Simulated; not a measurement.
# InSmAg2, r2SCAN: a self-consistent calculation at fixed positions

Program: an electronic-structure code (development build), plane waves with its own PAW datasets. The cell matches entry 1509651 of the Crystallography Open Database, at 0.986 times its volume per atom.

## Input

Lengths are in Å, energies in eV and positions fractional. Keys for the starting density, mixing and convergence are left out.

```yaml
crystal:
  lattice:
    - [0.0, 3.484539, 3.484539]
    - [3.484539, 0.0, 3.484539]
    - [3.484539, 3.484539, 0.0]
  atoms:
    - { symbol: In, position: [0.0, 0.0, 0.0] }
    - { symbol: Sm, position: [0.5, 0.5, 0.5] }
    - { symbol: Ag, position: [0.25, 0.25, 0.25] }
    - { symbol: Ag, position: [0.75, 0.75, 0.75] }
kpoints:
  mp_grid: { grid: [5, 5, 5], shift: [0.0, 0.0, 0.0] }
magnetization:
  spin_polarized: false
scf:
  occupations: { method: fermi_dirac }
  lower_state_search: standard
hamiltonian:
  pseudopotentials: { kind: paw }
  xc: r2scan
basis:
  ecutwfc: 500
```

## Result

- Free energy: -29074.2464 eV per cell, -7268.5616 eV per atom (its zero depends on the PAW datasets)
- Energy extrapolated to zero smearing: -29074.1417 eV per cell
- Valence electrons: 67
- k-points at the start of the run: 63 (the crystal's symmetry wasn't imposed)
- Spin: not polarised

Electrons near each atom are the smooth valence density's integral over a sphere (radii in Å: In 1.40, Sm 1.40, Ag 1.40). The spheres may overlap, only waves up to 11 Å⁻¹ are summed, and the values aren't ionic charges.

| Atom | Electrons |
|---|---|
| In 1 | 11.51 |
| Sm 2 | 13.76 |
| Ag 3 | 18.16 |
| Ag 4 | 18.16 |

Long-wave Fourier components of the smooth valence density, as its integral over the cell times exp(-iG·r), in electrons:

| h k l | d, Å | Re | Im |
|---|---|---|---|
| 0 0 1 | 4.024 | -1.55 | 0.00 |
| 0 1 0 | 4.024 | -1.56 | 0.00 |
| 1 0 0 | 4.024 | -1.55 | 0.00 |
| 1 1 1 | 4.024 | -1.55 | 0.00 |
| 0 1 1 | 3.485 | -9.47 | 0.00 |
| 1 0 1 | 3.485 | -9.47 | 0.00 |
| 1 1 0 | 3.485 | -9.47 | 0.00 |
| 0 1 -1 | 2.464 | 34.5 | 0.00 |
| 1 0 -1 | 2.464 | 34.5 | 0.00 |
| 1 1 2 | 2.464 | 34.5 | 0.00 |
| 1 -1 0 | 2.464 | 34.5 | 0.00 |
| 1 2 1 | 2.464 | 34.5 | 0.00 |
| 2 1 1 | 2.464 | 34.5 | 0.00 |
| 0 1 2 | 2.101 | -0.51 | 0.00 |

This state isn't known to be the ground state.
